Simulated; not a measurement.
# PbCu6O8, PBE +U: a self-consistent calculation at fixed positions

Program: an electronic-structure code (development build), plane waves with its own PAW datasets. The cell matches entry 9007698 of the Crystallography Open Database, at 1.031 times its volume per atom.

## Input

Lengths are in Å, energies in eV and positions fractional. Keys for the starting density, mixing and convergence are left out.

```yaml
crystal:
  lattice:
    - [0.0, 4.35571469, 4.35571469]
    - [4.35571469, 0.0, 4.35571469]
    - [4.35571469, 4.35571469, 0.0]
  atoms:
    - { symbol: Pb, position: [0.0, 0.0, 0.0] }
    - { symbol: Cu, position: [0.5, 0.0, 0.0], spin: 1.0 }
    - { symbol: Cu, position: [0.5, 0.0, 0.5], spin: -1.0 }
    - { symbol: Cu, position: [0.0, 0.5, 0.5], spin: 1.0 }
    - { symbol: Cu, position: [0.0, 0.5, 0.0], spin: -1.0 }
    - { symbol: Cu, position: [0.5, 0.5, 0.0], spin: 1.0 }
    - { symbol: Cu, position: [0.0, 0.0, 0.5], spin: -1.0 }
    - { symbol: O, position: [0.25, 0.25, 0.25] }
    - { symbol: O, position: [0.75, 0.75, 0.75] }
    - { symbol: O, position: [0.748, 0.252, 0.252] }
    - { symbol: O, position: [0.252, 0.748, 0.252] }
    - { symbol: O, position: [0.252, 0.748, 0.748] }
    - { symbol: O, position: [0.748, 0.252, 0.748] }
    - { symbol: O, position: [0.252, 0.252, 0.748] }
    - { symbol: O, position: [0.748, 0.748, 0.252] }
kpoints:
  mp_grid: { grid: [4, 4, 4], shift: [0.0, 0.0, 0.0] }
magnetization:
  spin_polarized: true
scf:
  occupations: { method: fermi_dirac, width: 0.0513 }
hamiltonian:
  pseudopotentials: { kind: paw }
  xc: pbe
  hubbard:
    projectors: all-electron-ortho-atomic
    sites: [{ species: Cu, l: d, u_eff: 2.4 }]
basis:
  ecutwfc: 420
```

## Result

- Free energy: -56179.5308 eV per cell, -3745.3021 eV per atom (its zero depends on the PAW datasets)
- Energy extrapolated to zero smearing: -56179.4961 eV per cell
- Valence electrons: 176
- k-points at the start of the run: 24
- Spin: collinear, with every site's spin moment under 0.01 μB

Electrons near each atom are the smooth valence density's integral over a sphere (radii in Å: Pb 1.40, Cu 1.40, O 0.95). The spheres may overlap, only waves up to 11 Å⁻¹ are summed, and the values aren't ionic charges.

| Atom | Electrons |
|---|---|
| Pb 1 | 12.28 |
| Cu 2 | 18.46 |
| Cu 3 | 18.46 |
| Cu 4 | 18.46 |
| Cu 5 | 18.46 |
| Cu 6 | 18.46 |
| Cu 7 | 18.46 |
| O 8 | 5.59 |
| O 9 | 5.59 |
| O 10 | 5.61 |
| O 11 | 5.61 |
| O 12 | 5.61 |
| O 13 | 5.61 |
| O 14 | 5.61 |
| O 15 | 5.61 |

Long-wave Fourier components of the smooth valence density, as its integral over the cell times exp(-iG·r), in electrons:

| h k l | d, Å | Re | Im |
|---|---|---|---|
| 0 0 1 | 5.029 | 10.2 | 0.00 |
| 0 1 0 | 5.029 | 10.2 | 0.00 |
| 1 0 0 | 5.029 | 10.2 | 0.00 |
| 1 1 1 | 5.029 | 10.2 | 0.00 |
| 0 1 1 | 4.356 | -22.8 | 0.00 |
| 1 0 1 | 4.356 | -22.8 | 0.00 |
| 1 1 0 | 4.356 | -22.8 | 0.00 |
| 0 1 -1 | 3.080 | -21.6 | 0.00 |
| 1 0 -1 | 3.080 | -21.6 | 0.00 |
| 1 1 2 | 3.080 | -21.6 | 0.00 |
| 1 2 1 | 3.080 | -21.6 | 0.00 |
| 1 -1 0 | 3.080 | -21.6 | 0.00 |
| 2 1 1 | 3.080 | -21.6 | 0.00 |
| 0 1 2 | 2.627 | 6.51 | 0.00 |

This state isn't known to be the ground state.
